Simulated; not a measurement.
# InGaTe3, a composed functional: a self-consistent calculation at fixed positions

Program: an electronic-structure code (development build), plane waves with its own PAW datasets. The cell is a known structure type with other elements put in, at an estimated volume, with no exact symmetry. It was generated, and needn't be a real material.

## Input

Lengths are in Å, energies in eV and positions fractional. Keys for the starting density, mixing and convergence are left out.

```yaml
crystal:
  lattice:
    - [3.29037689, 6.11891396, -0.32262716]
    - [-3.4759648, 6.22606296, -0.12011756]
    - [-0.20420735, -0.25776037, 7.065397]
  atoms:
    - { symbol: In, position: [0.334242, 0.354733, 0.49979] }
    - { symbol: Ga, position: [0.0028, 0.030891, 0.34272] }
    - { symbol: Te, position: [0.006851, 0.645235, 0.256314] }
    - { symbol: Te, position: [0.350924, 0.983656, 0.234147] }
    - { symbol: Te, position: [0.646103, 0.347504, 0.216903] }
kpoints:
  mp_grid: { grid: [3, 3, 3], shift: [0.5, 0.0, 0.5] }
magnetization:
  spin_polarized: false
scf:
  occupations: { method: fermi_dirac }
  lower_state_search: "off"
hamiltonian:
  pseudopotentials: { kind: paw }
  xc: { exchange: { rpw86: 0.45, pbe: 0.55 }, correlation: lda }
basis:
  ecutwfc: 420
```

## Result

- Free energy: -30694.1942 eV per cell, -6138.8388 eV per atom (its zero depends on the PAW datasets)
- Energy extrapolated to zero smearing: -30694.1070 eV per cell
- Valence electrons: 74
- k-points at the start of the run: 14
- Spin: not polarised

Electrons near each atom are the smooth valence density's integral over a sphere (radii in Å: In 1.40, Ga 1.40, Te 1.40). The spheres may overlap, only waves up to 11 Å⁻¹ are summed, and the values aren't ionic charges.

| Atom | Electrons |
|---|---|
| In 1 | 11.41 |
| Ga 2 | 12.12 |
| Te 3 | 14.09 |
| Te 4 | 14.08 |
| Te 5 | 14.11 |

Long-wave Fourier components of the smooth valence density, as its integral over the cell times exp(-iG·r), in electrons:

| h k l | d, Å | Re | Im |
|---|---|---|---|
| 0 0 1 | 7.042 | -14.2 | -52.4 |
| 1 1 0 | 6.158 | 5.98 | 7.77 |
| 0 1 0 | 6.009 | 1.96 | -9.88 |
| 1 0 0 | 5.839 | 3.18 | -10.3 |
| 1 1 -1 | 4.814 | 2.21 | -1.86 |
| 1 0 -1 | 4.701 | -2.61 | 16.6 |
| 0 1 1 | 4.612 | -0.23 | 0.03 |
| 0 1 -1 | 4.531 | 0.92 | 13.1 |
| 1 1 1 | 4.475 | -1.78 | -16.7 |
| 1 0 1 | 4.314 | -4.52 | 2.73 |
| 1 2 0 | 3.562 | 3.92 | -35.3 |
| 0 0 2 | 3.521 | -26.1 | 3.68 |
| 2 1 0 | 3.456 | 1.24 | 23.2 |
| 1 -1 0 | 3.377 | 0.90 | -22.8 |

This state isn't known to be the ground state.
